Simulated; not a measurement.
# Mn2RbO3, ωPBEh: a self-consistent calculation at fixed positions

Program: an electronic-structure code (development build), plane waves with its own PAW datasets. The cell is a crystal's, with a point defect. It was generated, and needn't be a real material.

## Input

Lengths are in Å, energies in eV and positions fractional. Keys for the starting density, mixing and convergence are left out.

```yaml
crystal:
  lattice:
    - [2.80531, 5.176096, -0.085138]
    - [-3.036865, 5.309784, -0.047077]
    - [-0.025593, -0.05133, 4.010978]
  atoms:
    - { symbol: Mn, position: [0.315935, 0.310086, 0.487465], spin: 4.5 }
    - { symbol: Mn, position: [0.666002, 0.668399, 0.561255], spin: 4.5 }
    - { symbol: Rb, position: [0.014877, 0.018048, 0.026412], spin: 0.0 }
    - { symbol: O, position: [0.4922, 0.495743, 0.011012], spin: 0.0 }
    - { symbol: O, position: [0.531754, 0.024358, 0.982541], spin: 0.0 }
    - { symbol: O, position: [0.022869, 0.507956, 0.043881], spin: 0.0 }
kpoints:
  mp_grid: { grid: [2, 2, 3], shift: [0, 0, 0] }
magnetization:
  spin_polarized: true
scf:
  occupations: { method: fermi_dirac }
hamiltonian:
  pseudopotentials: { kind: paw }
  xc: wpbeh
basis:
  ecutwfc: 420
```

## Result

The hybrid ran on the mesh above. Its free energy and density were then corrected to a 4×4×5 mesh, by adding the change that a PBE run showed between the two meshes.

- Free energy: -12763.8743 eV per cell, -2127.3124 eV per atom (its zero depends on the PAW datasets)
- Valence electrons: 57
- k-points at the start of the run: 8
- Spin: collinear
- Total spin moment of the cell: about 8.9 μB

Electrons near each atom are the smooth valence density's integral over a sphere (radii in Å: Mn 1.40, Rb 1.40, O 0.95). The spheres may overlap, only waves up to 11 Å⁻¹ are summed, and the values aren't ionic charges. The spin moments are the program's own, from other spheres that don't overlap.

| Atom | Electrons | Spin moment, μB |
|---|---|---|
| Mn 1 | 13.47 | 4.41 |
| Mn 2 | 13.38 | 4.61 |
| Rb 3 | 7.48 | 0.01 |
| O 4 | 5.37 | -0.57 |
| O 5 | 5.41 | -0.38 |
| O 6 | 5.41 | -0.38 |

Long-wave Fourier components of the smooth valence density, as its integral over the cell times exp(-iG·r), in electrons:

| h k l | d, Å | Re | Im |
|---|---|---|---|
| 1 1 0 | 5.238 | -14.2 | 0.18 |
| 0 1 0 | 5.200 | -10.1 | -2.21 |
| 1 0 0 | 5.004 | -10.5 | -1.21 |
| 0 0 1 | 4.010 | -1.13 | 1.29 |
| 1 1 -1 | 3.224 | 8.78 | 4.54 |
| 0 1 -1 | 3.176 | 12.8 | 0.41 |
| 0 1 1 | 3.174 | 4.46 | -0.08 |
| 1 0 -1 | 3.167 | 13.4 | 4.72 |
| 1 1 1 | 3.145 | 16.4 | 1.08 |
| 1 0 1 | 3.093 | 4.25 | -3.02 |
| 1 2 0 | 3.058 | 19.7 | 3.24 |
| 2 1 0 | 2.939 | 18.6 | 1.05 |
| 1 -1 0 | 2.919 | 19.7 | 0.58 |
| 2 2 0 | 2.619 | 9.24 | -6.06 |

This state isn't known to be the ground state.
